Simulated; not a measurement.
# Cs3GaF6, a composed functional: a self-consistent calculation at fixed positions

Program: an electronic-structure code (development build), plane waves with its own PAW datasets. The cell is a slab in vacuum. It was generated, and needn't be a real material.

## Input

Lengths are in Å, energies in eV and positions fractional. Keys for the starting density, mixing and convergence are left out.

```yaml
crystal:
  lattice:
    - [6.552863, 0.0, 0.0]
    - [-3.303261, -5.674393, 0.0]
    - [0.0, 0.0, 21.30341463]
  atoms:
    - { symbol: Cs, position: [0.128547, 0.862541, 0.46131093] }
    - { symbol: Cs, position: [0.461754, 0.534494, 0.58668937] }
    - { symbol: Cs, position: [0.790589, 0.194264, 0.52608453] }
    - { symbol: Ga, position: [0.45954, 0.524838, 0.39899707] }
    - { symbol: F, position: [0.612618, 0.810373, 0.45050264] }
    - { symbol: F, position: [0.40273, 0.998011, 0.59630618] }
    - { symbol: F, position: [0.003603, 0.599869, 0.59953988] }
    - { symbol: F, position: [0.195161, 0.40724, 0.44872616] }
    - { symbol: F, position: [0.596532, 0.399167, 0.44824003] }
    - { symbol: F, position: [0.999324, 0.011185, 0.60100293] }
kpoints:
  mp_grid: { grid: [3, 3, 1], shift: [0.5, 0.0, 0.0] }
magnetization:
  spin_polarized: false
scf:
  occupations: { method: gaussian, width: 0.0103 }
  lower_state_search: "off"
hamiltonian:
  pseudopotentials: { kind: paw }
  xc: { exchange: { pbe: 0.26, slater: 0.74 }, correlation: pbe }
efield:
  axis: 3
  dipole_correction: true
  amplitude: -0.001
basis:
  ecutwfc: 420
```

## Result

- Free energy: -24950.2611 eV per cell, -2495.0261 eV per atom (its zero depends on the PAW datasets)
- Energy extrapolated to zero smearing: -24950.2601 eV per cell
- Valence electrons: 82
- k-points at the start of the run: 5
- Spin: not polarised

Electrons near each atom are the smooth valence density's integral over a sphere (radii in Å: Cs 1.40, Ga 1.40, F 0.96). The spheres may overlap, only waves up to 11 Å⁻¹ are summed, and the values aren't ionic charges.

| Atom | Electrons |
|---|---|
| Cs 1 | 6.65 |
| Cs 2 | 6.65 |
| Cs 3 | 6.69 |
| Ga 4 | 12.63 |
| F 5 | 6.64 |
| F 6 | 6.49 |
| F 7 | 6.48 |
| F 8 | 6.67 |
| F 9 | 6.67 |
| F 10 | 6.49 |

Long-wave Fourier components of the smooth valence density, as its integral over the cell times exp(-iG·r), in electrons:

| h k l | d, Å | Re | Im |
|---|---|---|---|
| 0 0 1 | 21.303 | -71.9 | 2.02 |
| 0 0 2 | 10.652 | 45.5 | -1.59 |
| 0 0 3 | 7.101 | -13.1 | -2.50 |
| 1 -1 0 | 5.686 | 11.6 | 4.06 |
| 0 1 0 | 5.674 | -11.5 | 4.05 |
| 1 0 0 | 5.663 | -11.4 | -4.80 |
| 1 -1 1 | 5.494 | -3.98 | -12.1 |
| 1 -1 -1 | 5.494 | -14.6 | 4.32 |
| 0 1 1 | 5.483 | 9.37 | 7.33 |
| 0 1 -1 | 5.483 | 9.73 | -13.1 |
| 1 0 1 | 5.473 | 9.58 | 13.3 |
| 1 0 -1 | 5.473 | 9.83 | -6.63 |
| 0 0 4 | 5.326 | -14.4 | 9.47 |
| 1 -1 2 | 5.016 | -5.15 | 17.0 |

This state isn't known to be the ground state.
